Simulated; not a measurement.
# As, a composed functional: a self-consistent calculation at fixed positions

Program: an electronic-structure code (development build), plane waves with its own PAW datasets. The system is an isolated atom, molecule or cluster in a periodic box.

## Input

Lengths are in Å, energies in eV and positions fractional. Keys for the starting density, mixing and convergence are left out.

```yaml
crystal:
  lattice:
    - [9.416801, 0.0, 0.0]
    - [0.0, 9.795594, 0.0]
    - [0.0, 0.0, 9.554037]
  atoms:
    - { symbol: As, position: [0.102956, 0.378642, 0.140763] }
kpoints:
  mp_grid: { grid: [1, 1, 1], shift: [0.0, 0.0, 0.0] }
magnetization:
  spin_polarized: false
scf:
  occupations: { method: fermi_dirac, width: 0.0136 }
  lower_state_search: "off"
hamiltonian:
  pseudopotentials: { kind: paw }
  xc:
    exchange: { pbe: { weight: 1.0, kappa: 0.895, mu: 0.1809 } }
    correlation: pbe
basis:
  ecutwfc: 420
```

## Result

- Free energy: -4832.9028 eV per cell, -4832.9028 eV per atom (its zero depends on the PAW datasets)
- Energy extrapolated to zero smearing: -4832.8745 eV per cell
- Valence electrons: 15
- k-points at the start of the run: 1
- Spin: not polarised

Electrons near each atom are the smooth valence density's integral over a sphere (radii in Å: As 1.40). The spheres may overlap, only waves up to 11 Å⁻¹ are summed, and the values aren't ionic charges.

| Atom | Electrons |
|---|---|
| As 1 | 13.43 |

Long-wave Fourier components of the smooth valence density, as its integral over the cell times exp(-iG·r), in electrons:

| h k l | d, Å | Re | Im |
|---|---|---|---|
| 0 1 0 | 9.796 | -10.3 | -9.86 |
| 0 0 1 | 9.554 | 9.03 | -11.0 |
| 1 0 0 | 9.417 | 11.4 | -8.57 |
| 0 1 1 | 6.840 | -13.5 | 1.65 |
| 0 1 -1 | 6.840 | 1.03 | -13.6 |
| 1 1 0 | 6.789 | -13.5 | -1.57 |
| 1 -1 0 | 6.789 | -2.18 | 13.4 |
| 1 0 1 | 6.707 | 0.54 | -13.5 |
| 1 0 -1 | 6.707 | 13.2 | 3.19 |
| 1 1 1 | 5.534 | -9.33 | 9.02 |
| 1 1 -1 | 5.534 | -7.01 | -10.9 |
| 1 -1 1 | 5.534 | 8.58 | 9.73 |
| 1 -1 -1 | 5.534 | -11.2 | 6.50 |
| 0 2 0 | 4.898 | 0.57 | 12.5 |

This state isn't known to be the ground state.
